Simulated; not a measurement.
# Pd2Eu2Tl4, r2SCAN: a self-consistent calculation at fixed positions

Program: an electronic-structure code (development build), plane waves with its own PAW datasets. The cell is strained, with displaced atoms. It was generated, and needn't be a real material.

## Input

Lengths are in Å, energies in eV and positions fractional. Keys for the starting density, mixing and convergence are left out.

```yaml
crystal:
  lattice:
    - [4.534585, -0.02579, 0.057417]
    - [2.298402, -5.204183, 0.043927]
    - [-0.104357, 0.02293, -7.822145]
  atoms:
    - { symbol: Pd, position: [0.305588, 0.453567, 0.725616] }
    - { symbol: Pd, position: [0.696389, 0.568219, 0.247467] }
    - { symbol: Eu, position: [0.569969, 0.865653, 0.734618] }
    - { symbol: Eu, position: [0.427351, 0.123541, 0.256165] }
    - { symbol: Tl, position: [0.121484, 0.709216, 0.44718] }
    - { symbol: Tl, position: [0.845275, 0.28764, 0.934236] }
    - { symbol: Tl, position: [0.820321, 0.280816, 0.54621] }
    - { symbol: Tl, position: [0.15425, 0.703927, 0.044212] }
kpoints:
  mp_grid: { grid: [4, 4, 3], shift: [0.5, 0.5, 0.0] }
magnetization:
  spin_polarized: false
scf:
  occupations: { method: methfessel_paxton, width: 0.1432 }
hamiltonian:
  pseudopotentials: { kind: paw }
  xc: r2scan
basis:
  ecutwfc: 500
```

## Result

- Free energy: -77354.5058 eV per cell, -9669.3132 eV per atom (its zero depends on the PAW datasets)
- Energy extrapolated to zero smearing: -77354.4966 eV per cell
- Valence electrons: 122
- k-points at the start of the run: 24
- Spin: not polarised

Electrons near each atom are the smooth valence density's integral over a sphere (radii in Å: Pd 1.40, Eu 1.40, Tl 1.40). The spheres may overlap, only waves up to 11 Å⁻¹ are summed, and the values aren't ionic charges.

| Atom | Electrons |
|---|---|
| Pd 1 | 17.52 |
| Pd 2 | 17.41 |
| Eu 3 | 14.72 |
| Eu 4 | 14.71 |
| Tl 5 | 11.52 |
| Tl 6 | 11.42 |
| Tl 7 | 11.51 |
| Tl 8 | 11.42 |

Long-wave Fourier components of the smooth valence density, as its integral over the cell times exp(-iG·r), in electrons:

| h k l | d, Å | Re | Im |
|---|---|---|---|
| 0 0 1 | 7.820 | -4.68 | 0.77 |
| 0 1 0 | 5.191 | -20.3 | 2.35 |
| 0 1 -1 | 4.336 | -3.83 | 1.79 |
| 0 1 1 | 4.314 | 4.12 | -0.36 |
| 1 1 0 | 4.172 | 0.60 | 1.98 |
| 1 0 0 | 4.137 | -10.5 | 1.84 |
| 0 0 2 | 3.910 | -22.6 | -3.54 |
| 1 1 -1 | 3.722 | 11.9 | -7.43 |
| 1 0 -1 | 3.690 | -4.97 | 0.26 |
| 1 1 1 | 3.642 | -9.41 | 0.23 |
| 1 0 1 | 3.625 | 8.46 | -0.71 |
| 0 1 -2 | 3.132 | 1.24 | -4.00 |
| 0 1 2 | 3.115 | 4.69 | 1.22 |
| 1 1 -2 | 2.891 | 28.5 | 2.57 |

This state isn't known to be the ground state.
